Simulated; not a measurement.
# Fe2Cr4O8, a composed functional +U: a self-consistent calculation at fixed positions

Program: an electronic-structure code (development build), plane waves with its own PAW datasets. The cell matches entry 9007325 of the Crystallography Open Database, at 0.998 times its volume per atom.

## Input

Lengths are in Å, energies in eV and positions fractional. Keys for the starting density, mixing and convergence are left out.

```yaml
crystal:
  lattice:
    - [0.0, 4.185601, 4.185601]
    - [4.185601, 0.0, 4.185601]
    - [4.185601, 4.185601, 0.0]
  atoms:
    - { symbol: Fe, position: [0.125, 0.125, 0.125] }
    - { symbol: Fe, position: [0.875, 0.875, 0.875] }
    - { symbol: Cr, position: [0.5, 0.5, 0.5] }
    - { symbol: Cr, position: [0.0, 0.5, 0.5] }
    - { symbol: Cr, position: [0.5, 0.5, 0.0] }
    - { symbol: Cr, position: [0.5, 0.0, 0.5] }
    - { symbol: O, position: [0.26265, 0.26265, 0.26265] }
    - { symbol: O, position: [0.28795, 0.73735, 0.73735] }
    - { symbol: O, position: [0.26265, 0.26265, 0.71205] }
    - { symbol: O, position: [0.73735, 0.28795, 0.73735] }
    - { symbol: O, position: [0.71205, 0.26265, 0.26265] }
    - { symbol: O, position: [0.73735, 0.73735, 0.73735] }
    - { symbol: O, position: [0.26265, 0.71205, 0.26265] }
    - { symbol: O, position: [0.73735, 0.73735, 0.28795] }
kpoints:
  mp_grid: { grid: [4, 4, 4], shift: [0.0, 0.0, 0.0] }
magnetization:
  spin_polarized: false
scf:
  occupations: { method: fermi_dirac }
  lower_state_search: "off"
hamiltonian:
  pseudopotentials: { kind: paw }
  xc: { exchange: { slater: 0.31, rpw86: 0.69 }, correlation: lda }
  hubbard:
    projectors: all-electron-ortho-atomic
    sites:
      - { species: Cr, l: d, u_eff: 5.99 }
      - { species: Fe, l: d, u_eff: 2.51 }
basis:
  ecutwfc: 420
```

## Result

- Free energy: -27128.7932 eV per cell, -1937.7709 eV per atom (its zero depends on the PAW datasets)
- Energy extrapolated to zero smearing: -27128.4665 eV per cell
- Valence electrons: 136
- k-points at the start of the run: 8
- Spin: not polarised

Electrons near each atom are the smooth valence density's integral over a sphere (radii in Å: Fe 1.40, Cr 1.40, O 0.95). The spheres may overlap, only waves up to 11 Å⁻¹ are summed, and the values aren't ionic charges.

| Atom | Electrons |
|---|---|
| Fe 1 | 15.71 |
| Fe 2 | 15.71 |
| Cr 3 | 14.08 |
| Cr 4 | 14.08 |
| Cr 5 | 14.08 |
| Cr 6 | 14.08 |
| O 7 | 5.77 |
| O 8 | 5.77 |
| O 9 | 5.77 |
| O 10 | 5.77 |
| O 11 | 5.77 |
| O 12 | 5.77 |
| O 13 | 5.77 |
| O 14 | 5.77 |

Eigenvalues of the Hubbard occupation matrices (for one spin):

- Fe 1 3d: 0.43 0.43 0.43 0.98 0.98
- Fe 2 3d: 0.43 0.43 0.43 0.98 0.98
- Cr 3 3d: 0.20 0.20 0.44 0.44 0.96
- Cr 4 3d: 0.20 0.20 0.44 0.44 0.96
- Cr 5 3d: 0.20 0.20 0.44 0.44 0.96
- Cr 6 3d: 0.20 0.20 0.44 0.44 0.96

Long-wave Fourier components of the smooth valence density, as its integral over the cell times exp(-iG·r), in electrons:

| h k l | d, Å | Re | Im |
|---|---|---|---|
| 0 0 1 | 4.833 | -8.96 | 0.00 |
| 0 1 0 | 4.833 | -8.96 | 0.00 |
| 1 0 0 | 4.833 | -8.96 | 0.00 |
| 1 1 1 | 4.833 | 8.96 | 0.00 |
| 0 1 -1 | 2.960 | 23.6 | 0.00 |
| 1 0 -1 | 2.960 | 23.6 | 0.00 |
| 1 1 2 | 2.960 | -23.6 | 0.00 |
| 1 2 1 | 2.960 | -23.6 | 0.00 |
| 1 -1 0 | 2.960 | 23.6 | 0.00 |
| 2 1 1 | 2.960 | -23.6 | 0.00 |
| 0 1 2 | 2.524 | -29.6 | 0.00 |
| 0 2 1 | 2.524 | -29.6 | 0.00 |
| 1 0 2 | 2.524 | -29.6 | 0.00 |
| 1 1 -1 | 2.524 | 29.6 | 0.00 |

A later search on this cell and these settings reached a lower state, so the state above isn't the ground state.
